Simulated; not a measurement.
# CeSi2Sm2C, HSE06: a self-consistent calculation at fixed positions

Program: an electronic-structure code (development build), plane waves with its own PAW datasets. The cell is a known structure type with other elements put in, at an estimated volume. It was generated, and needn't be a real material.

## Input

Lengths are in Å, energies in eV and positions fractional. Keys for the starting density, mixing and convergence are left out.

```yaml
crystal:
  lattice:
    - [4.481941, 0.0, 0.0]
    - [0.0, 4.481941, 0.0]
    - [0.0, 0.0, 5.903343]
  atoms:
    - { symbol: Ce, position: [0.0, 0.0, 0.0], spin: 1.0 }
    - { symbol: Si, position: [0.5, 0.5, 0.224] }
    - { symbol: Si, position: [0.5, 0.5, 0.776] }
    - { symbol: Sm, position: [0.0, 0.5, 0.5], spin: 5.0 }
    - { symbol: Sm, position: [0.5, 0.0, 0.5], spin: 5.0 }
    - { symbol: C, position: [0.0, 0.0, 0.5] }
kpoints:
  mp_grid: { grid: [2, 2, 2], shift: [0, 0, 0] }
magnetization:
  spin_polarized: true
scf:
  occupations: { method: fermi_dirac }
hamiltonian:
  pseudopotentials: { kind: paw }
  xc: hse06
basis:
  ecutwfc: 420
```

## Result

The hybrid ran on the mesh above. Its free energy and density were then corrected to a 4×4×3 mesh, by adding the change that a PBE run showed between the two meshes.

- Free energy: -24594.3476 eV per cell, -4099.0579 eV per atom (its zero depends on the PAW datasets)
- Valence electrons: 56
- Spin: collinear
- Total spin moment of the cell: about 11.8 μB

Electrons near each atom are the smooth valence density's integral over a sphere (radii in Å: Ce 1.40, Si 1.40, Sm 1.40, C 1.06). The spheres may overlap, only waves up to 11 Å⁻¹ are summed, and the values aren't ionic charges. The spin moments are the program's own, from other spheres that don't overlap.

| Atom | Electrons | Spin moment, μB |
|---|---|---|
| Ce 1 | 9.19 | 1.01 |
| Si 2 | 3.45 | -0.01 |
| Si 3 | 3.45 | -0.01 |
| Sm 4 | 14.17 | 5.04 |
| Sm 5 | 14.17 | 5.04 |
| C 6 | 3.90 | 0.41 |

Long-wave Fourier components of the smooth valence density, as its integral over the cell times exp(-iG·r), in electrons:

| h k l | d, Å | Re | Im |
|---|---|---|---|
| 0 0 1 | 5.903 | -20.2 | 0.00 |
| 0 1 0 | 4.482 | 6.02 | 0.00 |
| 1 0 0 | 4.482 | 6.02 | 0.00 |
| 0 1 1 | 3.570 | 2.42 | 0.00 |
| 0 1 -1 | 3.570 | 2.42 | 0.00 |
| 1 0 1 | 3.570 | 2.42 | 0.00 |
| 1 0 -1 | 3.570 | 2.42 | 0.00 |
| 1 1 0 | 3.169 | -8.12 | 0.00 |
| 1 -1 0 | 3.169 | -8.12 | 0.00 |
| 0 0 2 | 2.952 | 21.7 | 0.00 |
| 1 1 1 | 2.792 | 18.0 | 0.00 |
| 1 1 -1 | 2.792 | 18.0 | 0.00 |
| 1 -1 1 | 2.792 | 18.0 | 0.00 |
| 1 -1 -1 | 2.792 | 18.0 | 0.00 |

This state isn't known to be the ground state. A hybrid can settle in a wrong state on a partly filled d or f shell, so these values are doubtful.
